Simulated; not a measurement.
# HoSn3, PBE: a self-consistent calculation at fixed positions

Program: an electronic-structure code (development build), plane waves with its own PAW datasets. The cell is a known structure type with other elements put in, at an estimated volume. It was generated, and needn't be a real material.

## Input

Lengths are in Å, energies in eV and positions fractional. Keys for the starting density, mixing and convergence are left out.

```yaml
crystal:
  lattice:
    - [4.71333, 0.0, 0.0]
    - [0.0, 4.71333, 0.0]
    - [0.0, 0.0, 4.71333]
  atoms:
    - { symbol: Ho, position: [0.0, 0.0, 0.0] }
    - { symbol: Sn, position: [0.0, 0.5, 0.5] }
    - { symbol: Sn, position: [0.5, 0.0, 0.5] }
    - { symbol: Sn, position: [0.5, 0.5, 0.0] }
kpoints:
  mp_grid: { grid: [4, 4, 4], shift: [0.0, 0.0, 0.0] }
magnetization:
  spin_polarized: false
scf:
  occupations: { method: fermi_dirac }
  lower_state_search: "off"
hamiltonian:
  pseudopotentials: { kind: paw }
  xc: pbe
basis:
  ecutwfc: 420
```

## Result

- Free energy: -29391.6675 eV per cell, -7347.9169 eV per atom (its zero depends on the PAW datasets)
- Energy extrapolated to zero smearing: -29391.3469 eV per cell
- Valence electrons: 63
- k-points at the start of the run: 10
- Spin: not polarised

Electrons near each atom are the smooth valence density's integral over a sphere (radii in Å: Ho 1.40, Sn 1.40). The spheres may overlap, only waves up to 11 Å⁻¹ are summed, and the values aren't ionic charges.

| Atom | Electrons |
|---|---|
| Ho 1 | 18.97 |
| Sn 2 | 12.21 |
| Sn 3 | 12.21 |
| Sn 4 | 12.21 |

Long-wave Fourier components of the smooth valence density, as its integral over the cell times exp(-iG·r), in electrons:

| h k l | d, Å | Re | Im |
|---|---|---|---|
| 0 0 1 | 4.713 | 6.19 | 0.00 |
| 0 1 0 | 4.713 | 6.19 | 0.00 |
| 1 0 0 | 4.713 | 6.19 | 0.00 |
| 0 1 1 | 3.333 | 5.60 | 0.00 |
| 0 1 -1 | 3.333 | 5.60 | 0.00 |
| 1 0 1 | 3.333 | 5.60 | 0.00 |
| 1 0 -1 | 3.333 | 5.60 | 0.00 |
| 1 1 0 | 3.333 | 5.60 | 0.00 |
| 1 -1 0 | 3.333 | 5.60 | 0.00 |
| 1 1 1 | 2.721 | 34.9 | 0.00 |
| 1 1 -1 | 2.721 | 34.9 | 0.00 |
| 1 -1 1 | 2.721 | 34.9 | 0.00 |
| 1 -1 -1 | 2.721 | 34.9 | 0.00 |
| 0 0 2 | 2.357 | 30.3 | 0.00 |

This state isn't known to be the ground state.
